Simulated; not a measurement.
# Si8Th4Mn8, LDA: a self-consistent calculation at fixed positions

Program: an electronic-structure code (development build), plane waves with its own PAW datasets. The cell is strained, with displaced atoms. It was generated, and needn't be a real material.

## Input

Lengths are in Å, energies in eV and positions fractional. Keys for the starting density, mixing and convergence are left out.

```yaml
crystal:
  lattice:
    - [1.892627, 5.87025, 5.341128]
    - [7.881818, -0.12892, 0.02888]
    - [1.919362, 1.938846, -5.330802]
  atoms:
    - { symbol: Si, position: [0.193709, 0.092253, 0.434619] }
    - { symbol: Si, position: [0.193901, 0.592861, 0.434179] }
    - { symbol: Si, position: [0.673916, 0.350752, 0.922071] }
    - { symbol: Si, position: [0.691144, 0.83836, 0.929223] }
    - { symbol: Si, position: [0.300742, 0.156486, 0.057017] }
    - { symbol: Si, position: [0.313378, 0.648059, 0.076862] }
    - { symbol: Si, position: [0.809873, 0.403589, 0.569216] }
    - { symbol: Si, position: [0.80884, 0.910401, 0.56717] }
    - { symbol: Th, position: [0.001855, 0.998169, 0.998684] }
    - { symbol: Th, position: [0.002959, 0.508788, 0.989314] }
    - { symbol: Th, position: [0.503047, 0.252007, 0.5004] }
    - { symbol: Th, position: [0.501521, 0.744706, 0.502945] }
    - { symbol: Mn, position: [0.378926, 0.430701, 0.883152], spin: 4.5 }
    - { symbol: Mn, position: [0.382297, 0.938314, 0.878484], spin: 4.5 }
    - { symbol: Mn, position: [0.87097, 0.189439, 0.374205], spin: 4.5 }
    - { symbol: Mn, position: [0.863262, 0.684453, 0.370367], spin: 4.5 }
    - { symbol: Mn, position: [0.127583, 0.317055, 0.625764], spin: 4.5 }
    - { symbol: Mn, position: [0.123917, 0.813086, 0.625925], spin: 4.5 }
    - { symbol: Mn, position: [0.625062, 0.057325, 0.126886], spin: 4.5 }
    - { symbol: Mn, position: [0.630034, 0.556646, 0.130128], spin: 4.5 }
kpoints:
  mp_grid: { grid: [3, 3, 4], shift: [0.0, 0.5, 0.0] }
magnetization:
  spin_polarized: true
scf:
  occupations: { method: fermi_dirac, width: 0.0807 }
hamiltonian:
  pseudopotentials: { kind: paw }
  xc: lda
basis:
  ecutwfc: 420
```

## Result

- Free energy: -87099.5965 eV per cell, -4354.9798 eV per atom (its zero depends on the PAW datasets)
- Energy extrapolated to zero smearing: -87099.4701 eV per cell
- Valence electrons: 200
- k-points at the start of the run: 19
- Spin: collinear
- Total spin moment of the cell: about 14.6 μB

Electrons near each atom are the smooth valence density's integral over a sphere (radii in Å: Si 1.40, Th 1.40, Mn 1.40). The spheres may overlap, only waves up to 11 Å⁻¹ are summed, and the values aren't ionic charges. The spin moments are the program's own, from other spheres that don't overlap.

| Atom | Electrons | Spin moment, μB |
|---|---|---|
| Si 1 | 3.70 | -0.05 |
| Si 2 | 3.75 | -0.04 |
| Si 3 | 3.82 | -0.04 |
| Si 4 | 3.81 | -0.04 |
| Si 5 | 3.80 | -0.04 |
| Si 6 | 3.76 | -0.04 |
| Si 7 | 3.82 | -0.04 |
| Si 8 | 3.80 | -0.05 |
| Th 9 | 8.59 | -0.02 |
| Th 10 | 8.60 | -0.02 |
| Th 11 | 8.61 | -0.01 |
| Th 12 | 8.61 | -0.02 |
| Mn 13 | 14.88 | 1.59 |
| Mn 14 | 14.78 | 1.79 |
| Mn 15 | 14.75 | 1.87 |
| Mn 16 | 14.77 | 1.81 |
| Mn 17 | 14.80 | 1.73 |
| Mn 18 | 14.73 | 1.84 |
| Mn 19 | 14.76 | 1.87 |
| Mn 20 | 14.85 | 1.69 |

Long-wave Fourier components of the smooth valence density, as its integral over the cell times exp(-iG·r), in electrons:

| h k l | d, Å | Re | Im |
|---|---|---|---|
| 1 0 0 | 7.383 | -1.83 | 1.66 |
| 0 1 0 | 7.050 | -1.18 | -0.12 |
| 1 1 0 | 6.263 | -1.12 | 0.52 |
| 0 1 1 | 5.377 | 1.15 | 0.58 |
| 1 0 -1 | 5.337 | -72.2 | -2.01 |
| 0 0 1 | 5.280 | 0.53 | -0.21 |
| 1 -1 -1 | 4.622 | 0.30 | -0.52 |
| 1 -1 0 | 4.409 | 0.93 | -1.01 |
| 1 1 1 | 4.115 | -2.22 | 0.63 |
| 1 1 -1 | 3.964 | 0.04 | 1.96 |
| 2 1 0 | 3.847 | 1.91 | 0.01 |
| 2 0 -1 | 3.752 | 1.95 | -2.95 |
| 1 2 0 | 3.704 | 12.8 | -0.79 |
| 1 0 1 | 3.693 | 12.8 | -0.15 |

This state isn't known to be the ground state.
